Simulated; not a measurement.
# S4Nb2Cr2, r2SCAN: a self-consistent calculation at fixed positions

Program: an electronic-structure code (development build), plane waves with its own PAW datasets. The cell is a known structure type with other elements put in, at an estimated volume. It was generated, and needn't be a real material.

## Input

Lengths are in Å, energies in eV and positions fractional. Keys for the starting density, mixing and convergence are left out.

```yaml
crystal:
  lattice:
    - [3.09794607, 0.0, 0.0]
    - [-1.54897353, 2.68290187, 0.0]
    - [0.0, 0.0, 16.188726]
  atoms:
    - { symbol: S, position: [0.0, 0.0, 0.16] }
    - { symbol: S, position: [0.0, 0.0, 0.66] }
    - { symbol: S, position: [0.0, 0.0, 0.34] }
    - { symbol: S, position: [0.0, 0.0, 0.84] }
    - { symbol: Nb, position: [0.3333, 0.6667, 0.25], spin: 1.0 }
    - { symbol: Nb, position: [0.6666, 0.3333, 0.75], spin: 1.0 }
    - { symbol: Cr, position: [0.0, 0.0, 0.0], spin: 3.0 }
    - { symbol: Cr, position: [0.0, 0.0, 0.5], spin: 3.0 }
kpoints:
  mp_grid: { grid: [7, 7, 2], shift: [0.0, 0.0, 0.5] }
magnetization:
  spin_polarized: true
scf:
  occupations: { method: gaussian, width: 0.0306 }
hamiltonian:
  pseudopotentials: { kind: paw }
  xc: r2scan
basis:
  ecutwfc: 500
```

## Result

- Free energy: -19519.6187 eV per cell, -2439.9523 eV per atom (its zero depends on the PAW datasets)
- Energy extrapolated to zero smearing: -19519.6180 eV per cell
- Valence electrons: 78
- k-points at the start of the run: 16
- Spin: collinear
- Total spin moment of the cell: about 8.4 μB

Electrons near each atom are the smooth valence density's integral over a sphere (radii in Å: S 1.32, Nb 1.40, Cr 1.40). The spheres may overlap, only waves up to 11 Å⁻¹ are summed, and the values aren't ionic charges. The spin moments are the program's own, from other spheres that don't overlap.

| Atom | Electrons | Spin moment, μB |
|---|---|---|
| S 1 | 5.85 | -0.04 |
| S 2 | 5.85 | -0.04 |
| S 3 | 5.85 | -0.04 |
| S 4 | 5.85 | -0.04 |
| Nb 5 | 12.27 | -0.05 |
| Nb 6 | 12.27 | -0.05 |
| Cr 7 | 12.86 | 3.69 |
| Cr 8 | 12.86 | 3.69 |

Long-wave Fourier components of the smooth valence density, as its integral over the cell times exp(-iG·r), in electrons:

| h k l | d, Å | Re | Im |
|---|---|---|---|
| 0 0 2 | 8.094 | -6.50 | 0.00 |
| 0 0 4 | 4.047 | 29.9 | 0.00 |
| 0 0 6 | 2.698 | 13.9 | 0.00 |
| 0 1 0 | 2.683 | 19.9 | 0.00 |
| 1 0 0 | 2.683 | 19.9 | 0.00 |
| 1 -1 0 | 2.683 | 19.9 | 0.00 |
| 0 1 1 | 2.647 | 10.2 | 0.00 |
| 0 1 -1 | 2.647 | -10.2 | 0.00 |
| 1 0 1 | 2.647 | -10.2 | 0.00 |
| 1 0 -1 | 2.647 | 10.2 | 0.00 |
| 1 -1 1 | 2.647 | 10.2 | 0.00 |
| 1 -1 -1 | 2.647 | -10.2 | 0.00 |
| 0 1 2 | 2.547 | 19.0 | 0.00 |
| 0 1 -2 | 2.547 | 19.0 | 0.00 |

This state isn't known to be the ground state.
